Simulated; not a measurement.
# WFeBa2O6, PBE: a self-consistent calculation at fixed positions

Program: an electronic-structure code (development build), plane waves with its own PAW datasets. The cell matches entry 1531103 of the Crystallography Open Database, at 0.978 times its volume per atom.

## Input

Lengths are in Å, energies in eV and positions fractional. Keys for the starting density, mixing and convergence are left out.

```yaml
crystal:
  lattice:
    - [-2.850688, 2.850688, 4.024845]
    - [2.850688, -2.850688, 4.024845]
    - [2.850688, 2.850688, -4.024845]
  atoms:
    - { symbol: W, position: [0.0, 0.0, 0.0] }
    - { symbol: Fe, position: [0.5, 0.5, 0.0] }
    - { symbol: Ba, position: [0.75, 0.25, 0.5] }
    - { symbol: Ba, position: [0.25, 0.75, 0.5] }
    - { symbol: O, position: [0.24, 0.238, 0.478] }
    - { symbol: O, position: [0.238, 0.76, 0.998] }
    - { symbol: O, position: [0.76, 0.762, 0.522] }
    - { symbol: O, position: [0.762, 0.24, 0.002] }
    - { symbol: O, position: [0.236, 0.236, 0.0] }
    - { symbol: O, position: [0.764, 0.764, 0.0] }
kpoints:
  mp_grid: { grid: [4, 4, 5], shift: [0.0, 0.0, 0.5] }
magnetization:
  spin_polarized: false
scf:
  occupations: { method: fermi_dirac }
  lower_state_search: "off"
hamiltonian:
  pseudopotentials: { kind: paw }
  xc: pbe
basis:
  ecutwfc: 420
```

## Result

- Free energy: -30176.7306 eV per cell, -3017.6731 eV per atom (its zero depends on the PAW datasets)
- Energy extrapolated to zero smearing: -30176.7056 eV per cell
- Valence electrons: 86
- k-points at the start of the run: 42
- Spin: not polarised

Electrons near each atom are the smooth valence density's integral over a sphere (radii in Å: W 1.40, Fe 1.40, Ba 1.40, O 0.95). The spheres may overlap, only waves up to 11 Å⁻¹ are summed, and the values aren't ionic charges.

| Atom | Electrons |
|---|---|
| W 1 | 13.61 |
| Fe 2 | 15.63 |
| Ba 3 | 7.42 |
| Ba 4 | 7.42 |
| O 5 | 5.73 |
| O 6 | 5.73 |
| O 7 | 5.73 |
| O 8 | 5.73 |
| O 9 | 5.75 |
| O 10 | 5.75 |

Long-wave Fourier components of the smooth valence density, as its integral over the cell times exp(-iG·r), in electrons:

| h k l | d, Å | Re | Im |
|---|---|---|---|
| 0 1 0 | 4.653 | -0.99 | 0.00 |
| 0 1 -1 | 4.653 | -0.99 | 0.00 |
| 1 0 0 | 4.653 | -0.99 | 0.00 |
| 1 0 -1 | 4.653 | -0.99 | 0.00 |
| 0 0 1 | 4.032 | 22.1 | 0.00 |
| 1 -1 0 | 4.032 | 22.1 | 0.00 |
| 1 1 -1 | 4.025 | 22.1 | 0.00 |
| 1 -1 1 | 2.851 | 15.4 | 0.00 |
| 1 -1 -1 | 2.851 | 15.4 | 0.00 |
| 0 2 -1 | 2.848 | 15.5 | 0.00 |
| 1 1 0 | 2.848 | 15.5 | 0.00 |
| 1 1 -2 | 2.848 | 15.5 | 0.00 |
| 2 0 -1 | 2.848 | 15.5 | 0.00 |
| 0 1 1 | 2.431 | -5.06 | 0.00 |

This state isn't known to be the ground state.
